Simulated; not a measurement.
# Cu2Si2Pr, PBEsol with spin-orbit coupling: a self-consistent calculation at fixed positions

Program: an electronic-structure code (development build), plane waves with its own PAW datasets. The cell is a known structure type with other elements put in, then strained and with its atoms displaced. It was generated, and needn't be a real material.

## Input

Lengths are in Å, energies in eV and positions fractional. Keys for the starting density, mixing and convergence are left out.

```yaml
crystal:
  lattice:
    - [-0.004008, 4.180732, 0.034348]
    - [4.138543, -0.004008, 0.032489]
    - [2.027861, 2.0467, -5.001752]
  atoms:
    - { symbol: Cu, position: [0.265514, 0.783725, 0.486047], spin: 1, spin_axis: [0.35131, 0.35458, -0.86652] }
    - { symbol: Cu, position: [0.704709, 0.216589, 0.541848], spin: 1, spin_axis: [0.35131, 0.35458, -0.86652] }
    - { symbol: Si, position: [0.339228, 0.360372, 0.274582] }
    - { symbol: Si, position: [0.596291, 0.591973, 0.736682] }
    - { symbol: Pr, position: [0.986422, 0.03743, 0.018794], spin: 2, spin_axis: [0.35131, 0.35458, -0.86652] }
kpoints:
  mp_grid: { grid: [5, 5, 4], shift: [0.0, 0.5, 0.5] }
magnetization:
  noncollinear: true
  spin_orbit: true
scf:
  occupations: { method: fermi_dirac }
hamiltonian:
  pseudopotentials: { kind: paw_fr }
  xc: pbesol
basis:
  ecutwfc: 420
```

## Result

- Free energy: -21271.4343 eV per cell, -4254.2869 eV per atom (its zero depends on the PAW datasets)
- Energy extrapolated to zero smearing: -21271.3053 eV per cell
- Valence electrons: 59
- k-points at the start of the run: 100
- Spin: spinor wavefunctions
- Total spin moment of the cell: about (-1.0, -1.7, -0.1) μB

Electrons near each atom are the smooth valence density's integral over a sphere (radii in Å: Cu 1.40, Si 1.40, Pr 1.40). The spheres may overlap, only waves up to 11 Å⁻¹ are summed, and the values aren't ionic charges. The spin moments are the program's own, under a smooth weight round each atom that overlaps its neighbours', so an atom can show some of a neighbour's spin and they needn't add up to the total.

| Atom | Electrons | Spin moment (x, y, z), μB |
|---|---|---|
| Cu 1 | 18.89 | 0.00, 0.00, 0.00 |
| Cu 2 | 18.89 | 0.00, 0.00, 0.00 |
| Si 3 | 3.50 | 0.00, 0.00, 0.00 |
| Si 4 | 3.56 | 0.00, 0.00, 0.00 |
| Pr 5 | 10.42 | -0.87, -1.51, -0.08 |

Long-wave Fourier components of the smooth valence density, as the integral over the cell of the density times exp(-iG·r), in electrons:

| h k l | d, Å | Re | Im |
|---|---|---|---|
| 0 0 1 | 5.034 | -24.9 | 1.87 |
| 1 0 0 | 3.884 | -1.08 | -0.47 |
| 0 1 0 | 3.849 | 11.3 | -2.22 |
| 1 0 1 | 3.838 | 5.68 | -0.66 |
| 0 1 1 | 3.807 | 3.78 | -2.76 |
| 1 -1 0 | 2.944 | -21.6 | -0.93 |
| 1 1 1 | 2.938 | -21.1 | -0.90 |
| 1 0 -1 | 2.638 | 15.2 | 2.94 |
| 0 1 -1 | 2.627 | -4.76 | -1.22 |
| 1 0 2 | 2.596 | 9.72 | -0.87 |
| 0 1 2 | 2.587 | 1.29 | -1.22 |
| 1 1 0 | 2.563 | 28.9 | 1.64 |
| 1 -1 -1 | 2.542 | 29.5 | 6.57 |
| 1 -1 1 | 2.541 | 30.3 | 1.03 |

This state isn't known to be the ground state. An open f shell has many self-consistent states, and a run often ends in a higher one.
